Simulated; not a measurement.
# GdN2, a composed functional: a self-consistent calculation at fixed positions

Program: an electronic-structure code (development build), plane waves with its own PAW datasets. The cell is a known structure type with other elements put in, at an estimated volume. It was generated, and needn't be a real material.

## Input

Lengths are in Å, energies in eV and positions fractional. Keys for the starting density, mixing and convergence are left out.

```yaml
crystal:
  lattice:
    - [0.0, 2.819105, 2.819105]
    - [2.819105, 0.0, 2.819105]
    - [2.819105, 2.819105, 0.0]
  atoms:
    - { symbol: Gd, position: [0.0, 0.0, 0.0], spin: 7.0 }
    - { symbol: "N", position: [0.25, 0.25, 0.25], spin: 0.0 }
    - { symbol: "N", position: [0.75, 0.75, 0.75], spin: 0.0 }
kpoints:
  mp_grid: { grid: [6, 6, 6], shift: [0, 0, 0] }
magnetization:
  spin_polarized: true
scf:
  occupations: { method: fermi_dirac }
hamiltonian:
  pseudopotentials: { kind: paw }
  xc: { exchange: pbesol, correlation: pbesol, exx: { coeff: 0.441 } }
basis:
  ecutwfc: 420
```

## Result

- Free energy: -10042.5999 eV per cell, -3347.5333 eV per atom (its zero depends on the PAW datasets)
- Energy extrapolated to zero smearing: -10042.5999 eV per cell
- Valence electrons: 28
- k-points at the start of the run: 16
- Spin: collinear
- Total spin moment of the cell: about 4.0 μB

Electrons near each atom are the smooth valence density's integral over a sphere (radii in Å: Gd 1.40, N 1.02). The spheres may overlap, only waves up to 11 Å⁻¹ are summed, and the values aren't ionic charges. The spin moments are the program's own, from other spheres that don't overlap.

| Atom | Electrons | Spin moment, μB |
|---|---|---|
| Gd 1 | 15.74 | 6.90 |
| N 2 | 4.55 | -1.53 |
| N 3 | 4.61 | -1.32 |

Long-wave Fourier components of the smooth valence density, as its integral over the cell times exp(-iG·r), in electrons:

| h k l | d, Å | Re | Im |
|---|---|---|---|
| 0 0 1 | 3.255 | 11.1 | 0.06 |
| 0 1 0 | 3.255 | 11.1 | 0.06 |
| 1 0 0 | 3.255 | 11.1 | 0.06 |
| 1 1 1 | 3.255 | 11.1 | -0.06 |
| 0 1 1 | 2.819 | 3.43 | 0.00 |
| 1 0 1 | 2.819 | 3.41 | 0.00 |
| 1 1 0 | 2.819 | 3.43 | 0.00 |
| 0 1 -1 | 1.993 | 10.4 | 0.00 |
| 1 0 -1 | 1.993 | 10.5 | 0.00 |
| 1 1 2 | 1.993 | 10.4 | 0.00 |
| 1 2 1 | 1.993 | 10.5 | 0.00 |
| 1 -1 0 | 1.993 | 10.4 | 0.00 |
| 2 1 1 | 1.993 | 10.4 | 0.00 |
| 0 1 2 | 1.700 | 4.85 | 0.15 |

This state isn't known to be the ground state.
